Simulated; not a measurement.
# NaPb3, a composed functional: a self-consistent calculation at fixed positions

Program: an electronic-structure code (development build), plane waves with its own PAW datasets. The cell matches entry 1539524 of the Crystallography Open Database, at 0.980 times its volume per atom.

## Input

Lengths are in Å, energies in eV and positions fractional. Keys for the starting density, mixing and convergence are left out.

```yaml
crystal:
  lattice:
    - [4.85088704, 0.0, 0.0]
    - [0.0, 4.85088704, 0.0]
    - [0.0, 0.0, 4.85088704]
  atoms:
    - { symbol: Na, position: [0.0, 0.0, 0.0] }
    - { symbol: Pb, position: [0.0, 0.5, 0.5] }
    - { symbol: Pb, position: [0.5, 0.0, 0.5] }
    - { symbol: Pb, position: [0.5, 0.5, 0.0] }
kpoints:
  mp_grid: { grid: [4, 4, 4], shift: [0.5, 0.5, 0.5] }
magnetization:
  spin_polarized: false
scf:
  occupations: { method: fermi_dirac }
  lower_state_search: "off"
hamiltonian:
  pseudopotentials: { kind: paw }
  xc: { exchange: r2scan, correlation: pbesol }
basis:
  ecutwfc: 500
```

## Result

- Free energy: -37297.2523 eV per cell, -9324.3131 eV per atom (its zero depends on the PAW datasets)
- Energy extrapolated to zero smearing: -37297.1986 eV per cell
- Valence electrons: 51
- k-points at the start of the run: 4
- Spin: not polarised

Electrons near each atom are the smooth valence density's integral over a sphere (radii in Å: Na 1.40, Pb 1.40). The spheres may overlap, only waves up to 11 Å⁻¹ are summed, and the values aren't ionic charges.

| Atom | Electrons |
|---|---|
| Na 1 | 8.26 |
| Pb 2 | 12.00 |
| Pb 3 | 12.00 |
| Pb 4 | 12.00 |

Long-wave Fourier components of the smooth valence density, as its integral over the cell times exp(-iG·r), in electrons:

| h k l | d, Å | Re | Im |
|---|---|---|---|
| 0 0 1 | 4.851 | -2.95 | 0.00 |
| 0 1 0 | 4.851 | -2.95 | 0.00 |
| 1 0 0 | 4.851 | -2.95 | 0.00 |
| 0 1 1 | 3.430 | -1.59 | 0.00 |
| 0 1 -1 | 3.430 | -1.59 | 0.00 |
| 1 0 1 | 3.430 | -1.59 | 0.00 |
| 1 0 -1 | 3.430 | -1.59 | 0.00 |
| 1 1 0 | 3.430 | -1.59 | 0.00 |
| 1 -1 0 | 3.430 | -1.59 | 0.00 |
| 1 1 1 | 2.801 | 27.2 | 0.00 |
| 1 1 -1 | 2.801 | 27.2 | 0.00 |
| 1 -1 1 | 2.801 | 27.2 | 0.00 |
| 1 -1 -1 | 2.801 | 27.2 | 0.00 |
| 0 0 2 | 2.425 | 23.3 | 0.00 |

This state isn't known to be the ground state.
